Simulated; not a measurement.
# S8Cu4Zn2Ta2, r2SCAN: a self-consistent calculation at fixed positions

Program: an electronic-structure code (development build), plane waves with its own PAW datasets. The cell is a known structure type with other elements put in, then strained and with its atoms displaced. It was generated, and needn't be a real material.

## Input

Lengths are in Å, energies in eV and positions fractional. Keys for the starting density, mixing and convergence are left out.

```yaml
crystal:
  lattice:
    - [5.458241, -0.000976, -0.004663]
    - [2.73072, -8.984278, 0.006105]
    - [0.006236, 0.006889, -7.329814]
  atoms:
    - { symbol: S, position: [0.860051, 0.783892, 0.998704] }
    - { symbol: S, position: [0.862709, 0.780786, 0.496407] }
    - { symbol: S, position: [0.650699, 0.216311, 0.99848] }
    - { symbol: S, position: [0.634476, 0.224699, 0.499027] }
    - { symbol: S, position: [0.464989, 0.586954, 0.756055] }
    - { symbol: S, position: [0.05186, 0.410094, 0.251591] }
    - { symbol: S, position: [0.266319, 0.993758, 0.750216] }
    - { symbol: S, position: [0.256104, 0.006644, 0.253071] }
    - { symbol: Cu, position: [0.10462, 0.787907, 0.749561] }
    - { symbol: Cu, position: [0.896328, 0.221498, 0.247198] }
    - { symbol: Cu, position: [0.540425, 0.999672, 0.000455] }
    - { symbol: Cu, position: [0.539019, 0.999267, 0.494309] }
    - { symbol: Zn, position: [0.071181, 0.363791, 0.746495] }
    - { symbol: Zn, position: [0.439297, 0.634185, 0.248907] }
    - { symbol: Ta, position: [0.612327, 0.77451, 0.75575] }
    - { symbol: Ta, position: [0.388304, 0.228976, 0.251352] }
kpoints:
  mp_grid: { grid: [4, 2, 3], shift: [0.5, 0.0, 0.0] }
magnetization:
  spin_polarized: false
scf:
  occupations: { method: fermi_dirac, width: 0.0134 }
  lower_state_search: "off"
hamiltonian:
  pseudopotentials: { kind: paw }
  xc: r2scan
basis:
  ecutwfc: 500
```

## Result

- Free energy: -60317.7655 eV per cell, -3769.8603 eV per atom (its zero depends on the PAW datasets)
- Energy extrapolated to zero smearing: -60317.7589 eV per cell
- Valence electrons: 174
- k-points at the start of the run: 12
- Spin: not polarised

Electrons near each atom are the smooth valence density's integral over a sphere (radii in Å: S 1.32, Cu 1.40, Zn 1.40, Ta 1.40). The spheres may overlap, only waves up to 11 Å⁻¹ are summed, and the values aren't ionic charges.

| Atom | Electrons |
|---|---|
| S 1 | 5.53 |
| S 2 | 5.43 |
| S 3 | 5.46 |
| S 4 | 5.48 |
| S 5 | 5.54 |
| S 6 | 5.64 |
| S 7 | 5.44 |
| S 8 | 5.42 |
| Cu 9 | 18.91 |
| Cu 10 | 18.98 |
| Cu 11 | 18.85 |
| Cu 12 | 18.81 |
| Zn 13 | 10.68 |
| Zn 14 | 10.69 |
| Ta 15 | 11.73 |
| Ta 16 | 11.76 |

Long-wave Fourier components of the smooth valence density, as its integral over the cell times exp(-iG·r), in electrons:

| h k l | d, Å | Re | Im |
|---|---|---|---|
| 0 1 0 | 8.984 | 38.4 | -0.36 |
| 0 0 1 | 7.330 | 0.47 | -0.76 |
| 0 1 -1 | 5.685 | 44.5 | -0.17 |
| 0 1 1 | 5.674 | -43.8 | 1.04 |
| 1 1 0 | 5.223 | -22.9 | 1.51 |
| 1 0 0 | 5.222 | -22.2 | 2.72 |
| 0 2 0 | 4.492 | -20.7 | 2.70 |
| 1 0 1 | 4.257 | 8.61 | 11.4 |
| 1 1 1 | 4.256 | -8.80 | -8.99 |
| 1 1 -1 | 4.251 | 10.1 | 8.32 |
| 1 0 -1 | 4.249 | -8.90 | -9.34 |
| 1 2 0 | 4.035 | -37.5 | 17.8 |
| 1 -1 0 | 4.034 | -35.5 | 16.9 |
| 0 2 -1 | 3.833 | 30.0 | -0.91 |

This state isn't known to be the ground state.
